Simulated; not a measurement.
# PdRb2Cl6, PBE: a self-consistent calculation at fixed positions

Program: an electronic-structure code (development build), plane waves with its own PAW datasets. The cell is strained, with displaced atoms. It was generated, and needn't be a real material.

## Input

Lengths are in Å, energies in eV and positions fractional. Keys for the starting density, mixing and convergence are left out.

```yaml
crystal:
  lattice:
    - [0.002888, 5.221718, 4.90292]
    - [5.003974, -0.050423, 4.956231]
    - [4.83674, 5.107796, 0.11681]
  atoms:
    - { symbol: Pd, position: [0.991915, 0.007685, 0.999919] }
    - { symbol: Rb, position: [0.230989, 0.271084, 0.255159] }
    - { symbol: Rb, position: [0.744633, 0.756135, 0.745977] }
    - { symbol: Cl, position: [0.760032, 0.246389, 0.23637] }
    - { symbol: Cl, position: [0.222146, 0.754771, 0.256386] }
    - { symbol: Cl, position: [0.239201, 0.75495, 0.789941] }
    - { symbol: Cl, position: [0.786153, 0.248408, 0.747131] }
    - { symbol: Cl, position: [0.232015, 0.23621, 0.759613] }
    - { symbol: Cl, position: [0.753526, 0.749337, 0.268392] }
kpoints:
  mp_grid: { grid: [3, 3, 3], shift: [0.5, 0.5, 0.0] }
magnetization:
  spin_polarized: false
scf:
  occupations: { method: gaussian, width: 0.0123 }
  lower_state_search: "off"
hamiltonian:
  pseudopotentials: { kind: paw }
  xc: pbe
basis:
  ecutwfc: 420
```

## Result

- Free energy: -19994.8475 eV per cell, -2221.6497 eV per atom (its zero depends on the PAW datasets)
- Energy extrapolated to zero smearing: -19994.8475 eV per cell
- Valence electrons: 78
- k-points at the start of the run: 14
- Spin: not polarised

Electrons near each atom are the smooth valence density's integral over a sphere (radii in Å: Pd 1.40, Rb 1.40, Cl 1.28). The spheres may overlap, only waves up to 11 Å⁻¹ are summed, and the values aren't ionic charges.

| Atom | Electrons |
|---|---|
| Pd 1 | 17.36 |
| Rb 2 | 7.45 |
| Rb 3 | 7.44 |
| Cl 4 | 6.19 |
| Cl 5 | 6.12 |
| Cl 6 | 6.21 |
| Cl 7 | 6.16 |
| Cl 8 | 6.21 |
| Cl 9 | 6.16 |

Long-wave Fourier components of the smooth valence density, as the integral over the cell of the density times exp(-iG·r), in electrons:

| h k l | d, Å | Re | Im |
|---|---|---|---|
| 0 1 0 | 5.864 | 16.1 | -0.63 |
| 1 1 1 | 5.790 | 21.0 | -0.18 |
| 1 0 0 | 5.773 | 20.1 | 0.81 |
| 0 0 1 | 5.605 | 16.4 | -0.18 |
| 1 0 1 | 5.188 | 13.1 | -1.14 |
| 0 1 1 | 4.915 | 13.1 | 0.67 |
| 1 1 0 | 4.869 | 12.7 | -1.24 |
| 1 -1 0 | 3.628 | 14.4 | 3.03 |
| 2 1 1 | 3.574 | 14.9 | 0.83 |
| 0 1 -1 | 3.526 | 14.0 | -1.96 |
| 1 2 1 | 3.521 | 14.2 | -1.69 |
| 1 1 2 | 3.511 | 14.5 | 1.03 |
| 1 0 -1 | 3.400 | 13.8 | -0.50 |
| 2 0 1 | 3.123 | 9.46 | 1.32 |

This state isn't known to be the ground state.
